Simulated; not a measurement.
# Cs4Au4, r2SCAN: a self-consistent calculation at fixed positions

Program: an electronic-structure code (development build), plane waves with its own PAW datasets. The cell is strained, with displaced atoms. It was generated, and needn't be a real material.

## Input

Lengths are in Å, energies in eV and positions fractional. Keys for the starting density, mixing and convergence are left out.

```yaml
crystal:
  lattice:
    - [4.353291, 4.305143, -4.26036]
    - [-4.325336, 4.279059, 4.26223]
    - [4.261575, 0.014913, 4.183557]
  atoms:
    - { symbol: Cs, position: [0.24529, 0.248285, 0.486988] }
    - { symbol: Cs, position: [0.748215, 0.738678, 0.491622] }
    - { symbol: Cs, position: [0.5039, 0.008006, 0.002726] }
    - { symbol: Cs, position: [0.009365, 0.502124, 0.996099] }
    - { symbol: Au, position: [0.007226, 0.005487, 0.004213] }
    - { symbol: Au, position: [0.504311, 0.494232, 0.990216] }
    - { symbol: Au, position: [0.746361, 0.246215, 0.502564] }
    - { symbol: Au, position: [0.250032, 0.748428, 0.507009] }
kpoints:
  mp_grid: { grid: [3, 3, 3], shift: [0.5, 0.0, 0.5] }
magnetization:
  spin_polarized: false
scf:
  occupations: { method: fermi_dirac, width: 0.0322 }
  lower_state_search: "off"
hamiltonian:
  pseudopotentials: { kind: paw }
  xc: r2scan
basis:
  ecutwfc: 500
```

## Result

- Free energy: -75400.5840 eV per cell, -9425.0730 eV per atom (its zero depends on the PAW datasets)
- Energy extrapolated to zero smearing: -75400.5840 eV per cell
- Valence electrons: 112
- k-points at the start of the run: 14
- Spin: not polarised

Electrons near each atom are the smooth valence density's integral over a sphere (radii in Å: Cs 1.40, Au 1.40). The spheres may overlap, only waves up to 11 Å⁻¹ are summed, and the values aren't ionic charges.

| Atom | Electrons |
|---|---|
| Cs 1 | 6.69 |
| Cs 2 | 6.68 |
| Cs 3 | 6.68 |
| Cs 4 | 6.68 |
| Au 5 | 17.80 |
| Au 6 | 17.80 |
| Au 7 | 17.80 |
| Au 8 | 17.80 |

Long-wave Fourier components of the smooth valence density, as its integral over the cell times exp(-iG·r), in electrons:

| h k l | d, Å | Re | Im |
|---|---|---|---|
| 1 0 0 | 7.027 | -0.29 | -0.56 |
| 0 1 0 | 6.999 | -0.19 | -1.51 |
| 1 -1 0 | 6.081 | -0.04 | -1.21 |
| 0 0 1 | 5.971 | 0.01 | 0.77 |
| 1 0 1 | 4.583 | 0.50 | -1.64 |
| 0 1 -1 | 4.557 | 0.70 | 0.29 |
| 0 1 1 | 4.528 | -0.44 | -2.83 |
| 1 0 -1 | 4.518 | 0.01 | 0.66 |
| 1 -1 1 | 4.300 | 40.0 | -2.07 |
| 1 1 0 | 4.292 | 40.0 | -0.09 |
| 1 -1 -1 | 4.222 | 39.8 | 0.11 |
| 2 -1 0 | 3.672 | 0.91 | 0.91 |
| 1 -2 0 | 3.660 | -0.56 | 1.28 |
| 2 0 0 | 3.514 | -0.08 | -3.51 |

This state isn't known to be the ground state.
